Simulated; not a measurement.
# Nd4ErH2, PBE: a self-consistent calculation at fixed positions

Program: an electronic-structure code (development build), plane waves with its own PAW datasets. The cell is a known structure type with other elements put in, at an estimated volume. It was generated, and needn't be a real material.

## Input

Lengths are in Å, energies in eV and positions fractional. Keys for the starting density, mixing and convergence are left out.

```yaml
crystal:
  lattice:
    - [0.0, 0.0, 5.67134921]
    - [3.56557541, -3.56557541, 2.83567461]
    - [3.56557541, 3.56557541, -2.83567461]
  atoms:
    - { symbol: Nd, position: [0.302, 0.0, 0.604], spin: 3.0 }
    - { symbol: Nd, position: [0.302, 0.396, 0.0], spin: 3.0 }
    - { symbol: Nd, position: [0.698, 0.0, 0.396], spin: 3.0 }
    - { symbol: Nd, position: [0.698, 0.604, 0.0], spin: 3.0 }
    - { symbol: Er, position: [0.0, 0.0, 0.0], spin: 3.0 }
    - { symbol: H, position: [0.75, 0.5, 0.5], spin: 0.0 }
    - { symbol: H, position: [0.25, 0.5, 0.5], spin: 0.0 }
kpoints:
  mp_grid: { grid: [4, 4, 4], shift: [0.0, 0.0, 0.0] }
magnetization:
  spin_polarized: true
scf:
  occupations: { method: fermi_dirac }
hamiltonian:
  pseudopotentials: { kind: paw }
  xc: pbe
basis:
  ecutwfc: 420
```

## Result

- Free energy: -41440.6689 eV per cell, -5920.0956 eV per atom (its zero depends on the PAW datasets)
- Energy extrapolated to zero smearing: -41440.3089 eV per cell
- Valence electrons: 80
- k-points at the start of the run: 36 (the crystal's symmetry wasn't imposed)
- Spin: collinear
- Total spin moment of the cell: about 12.4 μB

Electrons near each atom are the smooth valence density's integral over a sphere (radii in Å: Nd 1.40, Er 1.40, H 0.66). The spheres may overlap, only waves up to 11 Å⁻¹ are summed, and the values aren't ionic charges. The spin moments are the program's own, from other spheres that don't overlap.

| Atom | Electrons | Spin moment, μB |
|---|---|---|
| Nd 1 | 11.93 | 3.38 |
| Nd 2 | 11.93 | 3.38 |
| Nd 3 | 11.93 | 3.38 |
| Nd 4 | 11.94 | 3.38 |
| Er 5 | 20.20 | -2.44 |
| H 6 | 0.54 | 0.00 |
| H 7 | 0.54 | 0.00 |

Long-wave Fourier components of the smooth valence density, as its integral over the cell times exp(-iG·r), in electrons:

| h k l | d, Å | Re | Im |
|---|---|---|---|
| 0 0 1 | 5.043 | 21.2 | 0.00 |
| 0 1 0 | 5.043 | 21.2 | 0.00 |
| 1 1 -1 | 4.439 | 5.32 | 0.00 |
| 1 0 -1 | 4.439 | 5.32 | 0.00 |
| 1 1 0 | 4.439 | 5.32 | 0.00 |
| 1 0 0 | 4.439 | 5.32 | 0.00 |
| 0 1 1 | 3.566 | -7.75 | 0.00 |
| 0 1 -1 | 3.566 | -7.75 | 0.00 |
| 2 1 -1 | 2.836 | 36.8 | 0.00 |
| 1 1 -2 | 2.780 | 19.7 | 0.00 |
| 1 2 -1 | 2.780 | 19.7 | 0.00 |
| 1 0 -2 | 2.780 | 19.7 | 0.00 |
| 1 2 0 | 2.780 | 19.7 | 0.00 |
| 1 1 1 | 2.780 | 19.7 | 0.00 |

This state isn't known to be the ground state. An open f shell has many self-consistent states, and a run often ends in a higher one.
